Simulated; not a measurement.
# S8Mg2Sc4, a composed functional: a self-consistent calculation at fixed positions

Program: an electronic-structure code (development build), plane waves with its own PAW datasets. The cell is disordered. It was generated, and needn't be a real material.

## Input

Lengths are in Å, energies in eV and positions fractional. Keys for the starting density, mixing and convergence are left out.

```yaml
crystal:
  lattice:
    - [6.894234, -0.324213, -0.510245]
    - [0.88493, 5.924479, 0.62928]
    - [2.118825, -0.232989, 7.859651]
  atoms:
    - { symbol: S, position: [0.842703, 0.235318, 0.312566] }
    - { symbol: S, position: [0.872269, 0.774026, 0.12118] }
    - { symbol: S, position: [0.435461, 0.28221, 0.980814] }
    - { symbol: S, position: [0.287791, 0.341676, 0.462392] }
    - { symbol: S, position: [0.376392, 0.578424, 0.186126] }
    - { symbol: S, position: [0.14219, 0.924086, 0.235794] }
    - { symbol: S, position: [0.983, 0.588005, 0.418575] }
    - { symbol: S, position: [0.65512, 0.646093, 0.940464] }
    - { symbol: Mg, position: [0.12569, 0.52492, 0.760983] }
    - { symbol: Mg, position: [0.840148, 0.207403, 0.965504] }
    - { symbol: Sc, position: [0.600323, 0.46787, 0.630338] }
    - { symbol: Sc, position: [0.283866, 0.006906, 0.759902] }
    - { symbol: Sc, position: [0.830195, 0.943938, 0.644016] }
    - { symbol: Sc, position: [0.518054, 0.924503, 0.360224] }
kpoints:
  mp_grid: { grid: [3, 3, 3], shift: [0.0, 0.5, 0.0] }
magnetization:
  spin_polarized: false
scf:
  occupations: { method: fermi_dirac }
  lower_state_search: "off"
hamiltonian:
  pseudopotentials: { kind: paw }
  xc: { exchange: { b88: 0.65, slater: 0.35 }, correlation: lda }
basis:
  ecutwfc: 420
```

## Result

- Free energy: -19631.7685 eV per cell, -1402.2692 eV per atom (its zero depends on the PAW datasets)
- Energy extrapolated to zero smearing: -19631.5853 eV per cell
- Valence electrons: 112
- k-points at the start of the run: 14
- Spin: not polarised

Electrons near each atom are the smooth valence density's integral over a sphere (radii in Å: S 1.32, Mg 1.40, Sc 1.40). The spheres may overlap, only waves up to 11 Å⁻¹ are summed, and the values aren't ionic charges.

| Atom | Electrons |
|---|---|
| S 1 | 5.14 |
| S 2 | 5.13 |
| S 3 | 5.18 |
| S 4 | 5.21 |
| S 5 | 5.12 |
| S 6 | 5.08 |
| S 7 | 5.14 |
| S 8 | 5.20 |
| Mg 9 | 8.80 |
| Mg 10 | 8.79 |
| Sc 11 | 9.31 |
| Sc 12 | 9.29 |
| Sc 13 | 9.31 |
| Sc 14 | 9.24 |

Long-wave Fourier components of the smooth valence density, as its integral over the cell times exp(-iG·r), in electrons:

| h k l | d, Å | Re | Im |
|---|---|---|---|
| 0 0 1 | 7.960 | -4.07 | 8.42 |
| 1 0 0 | 6.777 | -1.09 | 5.17 |
| 0 1 0 | 5.970 | 1.01 | -0.05 |
| 1 0 1 | 5.694 | 4.74 | 4.32 |
| 0 1 1 | 5.011 | 4.53 | -9.45 |
| 1 0 -1 | 4.753 | 2.00 | -0.16 |
| 1 1 0 | 4.652 | 2.03 | 4.07 |
| 0 1 -1 | 4.571 | -5.35 | 0.01 |
| 1 1 1 | 4.417 | 6.83 | -3.84 |
| 1 -1 0 | 4.325 | 0.58 | 2.09 |
| 0 0 2 | 3.980 | -9.04 | 1.58 |
| 1 -1 1 | 3.876 | 4.73 | 5.15 |
| 1 0 2 | 3.740 | 1.74 | 15.3 |
| 1 -1 -1 | 3.729 | -5.02 | -5.30 |

This state isn't known to be the ground state.
